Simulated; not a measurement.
# CrPt3, a composed functional: a self-consistent calculation at fixed positions

Program: an electronic-structure code (development build), plane waves with its own PAW datasets. The cell is a known structure type with other elements put in, at an estimated volume. It was generated, and needn't be a real material.

## Input

Lengths are in Å, energies in eV and positions fractional. Keys for the starting density, mixing and convergence are left out.

```yaml
crystal:
  lattice:
    - [3.898494, 0.0, 0.0]
    - [0.0, 3.898494, 0.0]
    - [0.0, 0.0, 3.898494]
  atoms:
    - { symbol: Cr, position: [0.0, 0.0, 0.0], spin: 3.0 }
    - { symbol: Pt, position: [0.0, 0.5, 0.5] }
    - { symbol: Pt, position: [0.5, 0.0, 0.5] }
    - { symbol: Pt, position: [0.5, 0.5, 0.0] }
kpoints:
  mp_grid: { grid: [3, 3, 3], shift: [0, 0, 0] }
magnetization:
  spin_polarized: true
scf:
  occupations: { method: fermi_dirac }
hamiltonian:
  pseudopotentials: { kind: paw }
  xc:
    exchange: pbe
    correlation: pbe
    exx: { coeff: 0.421, omega: 0.336 }
basis:
  ecutwfc: 420
```

## Result

The hybrid ran on the mesh above. Its free energy and density were then corrected to a 5×5×5 mesh, by adding the change that a PBE run showed between the two meshes.

- Free energy: -40958.4201 eV per cell, -10239.6050 eV per atom (its zero depends on the PAW datasets)
- Valence electrons: 68
- Spin: collinear
- Total spin moment of the cell: about 3.3 μB

Electrons near each atom are the smooth valence density's integral over a sphere (radii in Å: Cr 1.40, Pt 1.40). The spheres may overlap, only waves up to 11 Å⁻¹ are summed, and the values aren't ionic charges. The spin moments are the program's own, from other spheres that don't overlap.

| Atom | Electrons | Spin moment, μB |
|---|---|---|
| Cr 1 | 13.22 | 3.43 |
| Pt 2 | 17.19 | 0.12 |
| Pt 3 | 17.19 | 0.12 |
| Pt 4 | 17.19 | 0.12 |

Long-wave Fourier components of the smooth valence density, as its integral over the cell times exp(-iG·r), in electrons:

| h k l | d, Å | Re | Im |
|---|---|---|---|
| 0 0 1 | 3.898 | -2.46 | 0.00 |
| 0 1 0 | 3.898 | -2.45 | 0.00 |
| 1 0 0 | 3.898 | -2.45 | 0.00 |
| 0 1 1 | 2.757 | -1.19 | 0.00 |
| 0 1 -1 | 2.757 | -1.23 | 0.00 |
| 1 0 1 | 2.757 | -1.19 | 0.00 |
| 1 0 -1 | 2.757 | -1.23 | 0.00 |
| 1 1 0 | 2.757 | -1.19 | 0.00 |
| 1 -1 0 | 2.757 | -1.23 | 0.00 |
| 1 1 1 | 2.251 | 30.6 | 0.00 |
| 1 1 -1 | 2.251 | 30.5 | 0.00 |
| 1 -1 1 | 2.251 | 30.5 | 0.00 |
| 1 -1 -1 | 2.251 | 30.5 | 0.00 |
| 0 0 2 | 1.949 | 24.7 | 0.00 |

This state isn't known to be the ground state.
